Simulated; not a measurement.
# Ru2Ga2Ho, r2SCAN: a self-consistent calculation at fixed positions

Program: an electronic-structure code (development build), plane waves with its own PAW datasets. The cell is a known structure type with other elements put in, at an estimated volume. It was generated, and needn't be a real material.

## Input

Lengths are in Å, energies in eV and positions fractional. Keys for the starting density, mixing and convergence are left out.

```yaml
crystal:
  lattice:
    - [0.0, 4.185135, 0.0]
    - [4.185135, 0.0, 0.0]
    - [2.092568, 2.092568, -4.800264]
  atoms:
    - { symbol: Ru, position: [0.75, 0.25, 0.5] }
    - { symbol: Ru, position: [0.25, 0.75, 0.5] }
    - { symbol: Ga, position: [0.369, 0.369, 0.262] }
    - { symbol: Ga, position: [0.631, 0.631, 0.738] }
    - { symbol: Ho, position: [0.0, 0.0, 0.0] }
kpoints:
  mp_grid: { grid: [5, 5, 4], shift: [0.0, 0.0, 0.0] }
magnetization:
  spin_polarized: false
scf:
  occupations: { method: cold, width: 0.0107 }
hamiltonian:
  pseudopotentials: { kind: paw }
  xc: r2scan
basis:
  ecutwfc: 500
```

## Result

- Free energy: -30691.3653 eV per cell, -6138.2731 eV per atom (its zero depends on the PAW datasets)
- Energy extrapolated to zero smearing: -30691.3652 eV per cell
- Valence electrons: 79
- k-points at the start of the run: 51 (the crystal's symmetry wasn't imposed)
- Spin: not polarised

Electrons near each atom are the smooth valence density's integral over a sphere (radii in Å: Ru 1.40, Ga 1.40, Ho 1.40). The spheres may overlap, only waves up to 11 Å⁻¹ are summed, and the values aren't ionic charges.

| Atom | Electrons |
|---|---|
| Ru 1 | 15.46 |
| Ru 2 | 15.46 |
| Ga 3 | 12.85 |
| Ga 4 | 12.85 |
| Ho 5 | 18.87 |

Long-wave Fourier components of the smooth valence density, as its integral over the cell times exp(-iG·r), in electrons:

| h k l | d, Å | Re | Im |
|---|---|---|---|
| 0 0 1 | 4.800 | -10.7 | 0.00 |
| 0 1 1 | 3.837 | 1.67 | 0.00 |
| 1 0 1 | 3.837 | 1.66 | 0.00 |
| 0 1 0 | 3.837 | 1.67 | 0.00 |
| 1 0 0 | 3.837 | 1.66 | 0.00 |
| 1 -1 0 | 2.959 | 12.3 | 0.00 |
| 1 1 1 | 2.959 | 12.4 | 0.00 |
| 0 1 2 | 2.542 | 24.8 | 0.00 |
| 1 0 2 | 2.542 | 24.8 | 0.00 |
| 0 1 -1 | 2.542 | 24.8 | 0.00 |
| 1 0 -1 | 2.542 | 24.8 | 0.00 |
| 1 1 2 | 2.519 | 26.7 | 0.00 |
| 1 -1 1 | 2.519 | 26.7 | 0.00 |
| 1 -1 -1 | 2.519 | 26.7 | 0.00 |

This state isn't known to be the ground state.
